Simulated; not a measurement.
# Cs2AgAuCl6, a composed functional: a self-consistent calculation at fixed positions

Program: an electronic-structure code (development build), plane waves with its own PAW datasets. The cell matches entry 1010145 of the Crystallography Open Database, at 0.977 times its volume per atom.

## Input

Lengths are in Å, energies in eV and positions fractional. Keys for the starting density, mixing and convergence are left out.

```yaml
crystal:
  lattice:
    - [0.0, 5.183952, 5.183952]
    - [5.183952, 0.0, 5.183952]
    - [5.183952, 5.183952, 0.0]
  atoms:
    - { symbol: Cs, position: [0.25, 0.25, 0.25] }
    - { symbol: Cs, position: [0.75, 0.75, 0.75] }
    - { symbol: Ag, position: [0.5, 0.5, 0.5] }
    - { symbol: Au, position: [0.0, 0.0, 0.0] }
    - { symbol: Cl, position: [0.76, 0.24, 0.24] }
    - { symbol: Cl, position: [0.24, 0.76, 0.24] }
    - { symbol: Cl, position: [0.24, 0.76, 0.76] }
    - { symbol: Cl, position: [0.76, 0.24, 0.76] }
    - { symbol: Cl, position: [0.24, 0.24, 0.76] }
    - { symbol: Cl, position: [0.76, 0.76, 0.24] }
kpoints:
  mp_grid: { grid: [2, 2, 2], shift: [0, 0, 0] }
magnetization:
  spin_polarized: false
scf:
  occupations: { method: fermi_dirac }
hamiltonian:
  pseudopotentials: { kind: paw }
  xc:
    exchange: pbe
    correlation: pbe
    exx: [{ coeff: 0.377, omega: 0.933 }, { coeff: 0.031 }]
basis:
  ecutwfc: 420
```

## Result

The hybrid ran on the mesh above. Its free energy and density were then corrected to a 3×3×3 mesh, by adding the change that a PBE run showed between the two meshes.

- Free energy: -38593.5289 eV per cell, -3859.3529 eV per atom (its zero depends on the PAW datasets)
- Valence electrons: 98
- k-points at the start of the run: 3
- Spin: not polarised

Electrons near each atom are the smooth valence density's integral over a sphere (radii in Å: Cs 1.40, Ag 1.40, Au 1.40, Cl 1.28). The spheres may overlap, only waves up to 11 Å⁻¹ are summed, and the values aren't ionic charges.

| Atom | Electrons |
|---|---|
| Cs 1 | 6.69 |
| Cs 2 | 6.69 |
| Ag 3 | 17.86 |
| Au 4 | 17.78 |
| Cl 5 | 6.21 |
| Cl 6 | 6.21 |
| Cl 7 | 6.21 |
| Cl 8 | 6.21 |
| Cl 9 | 6.21 |
| Cl 10 | 6.21 |

Long-wave Fourier components of the smooth valence density, as the integral over the cell of the density times exp(-iG·r), in electrons:

| h k l | d, Å | Re | Im |
|---|---|---|---|
| 0 0 1 | 5.986 | 1.87 | 0.00 |
| 0 1 0 | 5.986 | 1.87 | 0.00 |
| 1 0 0 | 5.986 | 1.87 | 0.00 |
| 1 1 1 | 5.986 | 1.87 | 0.00 |
| 0 1 1 | 5.184 | 31.4 | 0.00 |
| 1 0 1 | 5.184 | 31.4 | 0.00 |
| 1 1 0 | 5.184 | 31.4 | 0.00 |
| 0 1 -1 | 3.666 | 27.2 | 0.00 |
| 1 0 -1 | 3.666 | 27.2 | 0.00 |
| 1 1 2 | 3.666 | 27.2 | 0.00 |
| 1 2 1 | 3.666 | 27.2 | 0.00 |
| 1 -1 0 | 3.666 | 27.2 | 0.00 |
| 2 1 1 | 3.666 | 27.2 | 0.00 |
| 0 1 2 | 3.126 | -1.43 | 0.00 |

This state isn't known to be the ground state.
